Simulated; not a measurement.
# Cu4Bi4S8, r2SCAN: a self-consistent calculation at fixed positions

Program: an electronic-structure code (development build), plane waves with its own PAW datasets. The cell is strained, with displaced atoms. It was generated, and needn't be a real material.

## Input

Lengths are in Å, energies in eV and positions fractional. Keys for the starting density, mixing and convergence are left out.

```yaml
crystal:
  lattice:
    - [5.991554, -0.00824, -0.004003]
    - [-0.005254, 3.80157, -6.0e-06]
    - [-0.009494, -2.3e-05, 14.403181]
  atoms:
    - { symbol: Cu, position: [0.754546, 0.750177, 0.175001] }
    - { symbol: Cu, position: [0.74799, 0.243589, 0.672521] }
    - { symbol: Cu, position: [0.244513, 0.764172, 0.330518] }
    - { symbol: Cu, position: [0.247409, 0.242755, 0.828808] }
    - { symbol: Bi, position: [0.227716, 0.254744, 0.061703] }
    - { symbol: Bi, position: [0.258874, 0.72271, 0.563028] }
    - { symbol: Bi, position: [0.735696, 0.267002, 0.43419] }
    - { symbol: Bi, position: [0.771465, 0.744848, 0.935372] }
    - { symbol: S, position: [0.636534, 0.269402, 0.097089] }
    - { symbol: S, position: [0.868191, 0.747313, 0.5953] }
    - { symbol: S, position: [0.122302, 0.263663, 0.399332] }
    - { symbol: S, position: [0.364035, 0.734304, 0.902509] }
    - { symbol: S, position: [0.126654, 0.724743, 0.173552] }
    - { symbol: S, position: [0.369509, 0.240265, 0.676185] }
    - { symbol: S, position: [0.625208, 0.764102, 0.327846] }
    - { symbol: S, position: [0.868559, 0.250712, 0.825957] }
kpoints:
  mp_grid: { grid: [3, 5, 2], shift: [0.0, 0.0, 0.0] }
magnetization:
  spin_polarized: false
scf:
  occupations: { method: fermi_dirac }
  lower_state_search: "off"
hamiltonian:
  pseudopotentials: { kind: paw }
  xc: r2scan
basis:
  ecutwfc: 500
```

## Result

- Free energy: -83420.3122 eV per cell, -5213.7695 eV per atom (its zero depends on the PAW datasets)
- Energy extrapolated to zero smearing: -83420.3110 eV per cell
- Valence electrons: 184
- k-points at the start of the run: 16
- Spin: not polarised

Electrons near each atom are the smooth valence density's integral over a sphere (radii in Å: Cu 1.40, Bi 1.40, S 1.32). The spheres may overlap, only waves up to 11 Å⁻¹ are summed, and the values aren't ionic charges.

| Atom | Electrons |
|---|---|
| Cu 1 | 18.80 |
| Cu 2 | 18.77 |
| Cu 3 | 18.81 |
| Cu 4 | 18.83 |
| Bi 5 | 12.81 |
| Bi 6 | 12.84 |
| Bi 7 | 12.90 |
| Bi 8 | 12.82 |
| S 9 | 5.46 |
| S 10 | 5.52 |
| S 11 | 5.56 |
| S 12 | 5.48 |
| S 13 | 5.51 |
| S 14 | 5.48 |
| S 15 | 5.52 |
| S 16 | 5.52 |

Long-wave Fourier components of the smooth valence density, as the integral over the cell of the density times exp(-iG·r), in electrons:

| h k l | d, Å | Re | Im |
|---|---|---|---|
| 0 0 1 | 14.403 | -0.29 | -0.10 |
| 0 0 2 | 7.202 | -8.89 | 1.75 |
| 1 0 0 | 5.992 | 3.09 | 0.19 |
| 1 0 -1 | 5.535 | -0.32 | 0.73 |
| 1 0 1 | 5.529 | 0.92 | -1.24 |
| 0 0 3 | 4.801 | 0.71 | 0.00 |
| 1 0 -2 | 4.609 | -25.8 | -1.56 |
| 1 0 2 | 4.603 | 26.8 | -1.18 |
| 0 1 0 | 3.802 | -1.70 | -0.15 |
| 1 0 -3 | 3.749 | -5.27 | -0.73 |
| 1 0 3 | 3.744 | -6.65 | 0.24 |
| 0 1 -1 | 3.676 | -44.9 | -1.09 |
| 0 1 1 | 3.676 | 45.7 | -0.47 |
| 0 0 4 | 3.601 | -39.8 | 0.72 |

This state isn't known to be the ground state.
